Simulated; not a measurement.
# O8TaRb3, a composed functional: a self-consistent calculation at fixed positions

Program: an electronic-structure code (development build), plane waves with its own PAW datasets. The cell is strained, with displaced atoms. It was generated, and needn't be a real material.

## Input

Lengths are in Å, energies in eV and positions fractional. Keys for the starting density, mixing and convergence are left out.

```yaml
crystal:
  lattice:
    - [-3.511992, 3.579757, 4.282658]
    - [3.484416, -3.491835, 4.181616]
    - [3.478758, 3.458601, -4.20574]
  atoms:
    - { symbol: O, position: [0.357301, 0.356907, 0.281409] }
    - { symbol: O, position: [0.672265, 0.940854, 0.003612] }
    - { symbol: O, position: [0.0491, 0.03113, 0.720827] }
    - { symbol: O, position: [0.952278, 0.648624, 0.0019] }
    - { symbol: Ta, position: [0.971362, 0.005152, 0.994215] }
    - { symbol: Rb, position: [0.506097, 0.484559, 0.011422] }
    - { symbol: O, position: [0.25552, 0.269073, 0.422941] }
    - { symbol: O, position: [0.722298, 0.142931, 0.003726] }
    - { symbol: O, position: [0.85568, 0.82802, 0.585376] }
    - { symbol: O, position: [0.156294, 0.735292, 0.025616] }
    - { symbol: Rb, position: [0.769893, 0.242351, 0.509805] }
    - { symbol: Rb, position: [0.282764, 0.752352, 0.513738] }
kpoints:
  mp_grid: { grid: [4, 4, 4], shift: [0.0, 0.5, 0.5] }
magnetization:
  spin_polarized: false
scf:
  occupations: { method: cold, width: 0.0778 }
  lower_state_search: "off"
hamiltonian:
  pseudopotentials: { kind: paw }
  xc: { exchange: r2scan, correlation: pbe }
basis:
  ecutwfc: 500
```

## Result

- Free energy: -24317.2191 eV per cell, -2026.4349 eV per atom (its zero depends on the PAW datasets)
- Energy extrapolated to zero smearing: -24317.2191 eV per cell
- Valence electrons: 88
- k-points at the start of the run: 32
- Spin: not polarised

Electrons near each atom are the smooth valence density's integral over a sphere (radii in Å: O 0.95, Ta 1.40, Rb 1.40). The spheres may overlap, only waves up to 11 Å⁻¹ are summed, and the values aren't ionic charges.

| Atom | Electrons |
|---|---|
| O 1 | 5.58 |
| O 2 | 6.07 |
| O 3 | 6.03 |
| O 4 | 5.99 |
| Ta 5 | 11.31 |
| Rb 6 | 7.49 |
| O 7 | 5.60 |
| O 8 | 6.05 |
| O 9 | 6.01 |
| O 10 | 5.99 |
| Rb 11 | 7.51 |
| Rb 12 | 7.53 |

Long-wave Fourier components of the smooth valence density, as the integral over the cell of the density times exp(-iG·r), in electrons:

| h k l | d, Å | Re | Im |
|---|---|---|---|
| 1 0 0 | 5.468 | 12.2 | 2.15 |
| 1 0 -1 | 5.394 | 13.0 | 0.87 |
| 0 1 0 | 5.360 | 12.1 | 0.70 |
| 0 1 -1 | 5.355 | 13.1 | -2.75 |
| 1 -1 0 | 4.973 | 12.6 | 2.55 |
| 0 0 1 | 4.926 | 13.1 | -0.15 |
| 1 1 -1 | 4.231 | 1.56 | 4.48 |
| 1 -1 1 | 3.518 | 2.05 | -0.07 |
| 1 -1 -1 | 3.481 | 0.69 | -0.39 |
| 2 0 -1 | 3.254 | 15.5 | -18.2 |
| 1 1 0 | 3.226 | 16.3 | 18.9 |
| 1 1 -2 | 3.194 | 11.4 | 18.3 |
| 0 2 -1 | 3.192 | 17.6 | -16.3 |
| 2 -1 0 | 2.975 | -2.06 | -12.4 |

This state isn't known to be the ground state.
